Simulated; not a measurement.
# BaY2NiO5, PBE +U: a self-consistent calculation at fixed positions

Program: an electronic-structure code (development build), plane waves with its own PAW datasets. The cell is strained, with displaced atoms. It was generated, and needn't be a real material.

## Input

Lengths are in Å, energies in eV and positions fractional. Keys for the starting density, mixing and convergence are left out.

```yaml
crystal:
  lattice:
    - [0.032227, 5.889056, 0.027573]
    - [3.814085, 0.021039, -0.011008]
    - [1.939726, 2.927951, -5.646734]
  atoms:
    - { symbol: Ba, position: [0.493361, 0.007034, 0.992243] }
    - { symbol: "Y", position: [0.205004, 0.231732, 0.587066] }
    - { symbol: "Y", position: [0.801125, 0.802278, 0.396319] }
    - { symbol: Ni, position: [0.016675, 0.501424, 0.994914] }
    - { symbol: O, position: [0.374609, 0.650328, 0.703426] }
    - { symbol: O, position: [0.901651, 0.63293, 0.710344] }
    - { symbol: O, position: [0.602713, 0.349311, 0.302907] }
    - { symbol: O, position: [0.082296, 0.336133, 0.310929] }
    - { symbol: O, position: [0.995853, 0.009194, 0.005911] }
kpoints:
  mp_grid: { grid: [4, 5, 3], shift: [0.0, 0.5, 0.5] }
magnetization:
  spin_polarized: true
scf:
  occupations: { method: methfessel_paxton, width: 0.1203 }
hamiltonian:
  pseudopotentials: { kind: paw }
  xc: pbe
  hubbard:
    projectors: all-electron-ortho-atomic
    sites: [{ species: Ni, l: d, u_eff: 6.8 }]
basis:
  ecutwfc: 420
```

## Result

- Free energy: -22334.0487 eV per cell, -2481.5610 eV per atom (its zero depends on the PAW datasets)
- Energy extrapolated to zero smearing: -22334.0487 eV per cell
- Valence electrons: 80
- k-points at the start of the run: 31
- Spin: collinear
- Total spin moment of the cell: about 2.0 μB

Electrons near each atom are the smooth valence density's integral over a sphere (radii in Å: Ba 1.40, Y 1.40, Ni 1.38, O 0.95). The spheres may overlap, only waves up to 11 Å⁻¹ are summed, and the values aren't ionic charges. The spin moments are the program's own, from other spheres that don't overlap.

| Atom | Electrons | Spin moment, μB |
|---|---|---|
| Ba 1 | 7.36 | 0.00 |
| Y 2 | 9.05 | 0.00 |
| Y 3 | 8.98 | 0.01 |
| Ni 4 | 17.85 | 1.64 |
| O 5 | 5.67 | 0.04 |
| O 6 | 5.65 | 0.04 |
| O 7 | 5.66 | 0.04 |
| O 8 | 5.68 | 0.04 |
| O 9 | 5.80 | 0.05 |

Eigenvalues of the Hubbard occupation matrices (spin up; spin down):

- Ni 4 3d: 0.99 0.99 0.99 1.00 1.00; 0.12 0.17 0.99 0.99 1.00

Long-wave Fourier components of the smooth valence density, as its integral over the cell times exp(-iG·r), in electrons:

| h k l | d, Å | Re | Im |
|---|---|---|---|
| 0 0 1 | 5.655 | 7.97 | 0.25 |
| 1 0 0 | 5.244 | 20.8 | -2.02 |
| 1 0 1 | 5.203 | 20.7 | -1.01 |
| 0 1 1 | 3.620 | -12.0 | -1.10 |
| 0 1 0 | 3.607 | -14.0 | -1.28 |
| 1 1 1 | 3.217 | -2.72 | -0.30 |
| 1 0 -1 | 3.189 | 4.34 | -0.99 |
| 1 -1 0 | 3.185 | -3.01 | 2.33 |
| 1 0 2 | 3.161 | 4.70 | -1.74 |
| 2 0 1 | 2.944 | 13.4 | -3.13 |
| 0 0 2 | 2.827 | 9.95 | 2.37 |
| 1 1 0 | 2.797 | -19.6 | 1.81 |
| 1 1 2 | 2.796 | -18.9 | -0.07 |
| 1 -1 -1 | 2.787 | -18.7 | 2.41 |

This state isn't known to be the ground state.
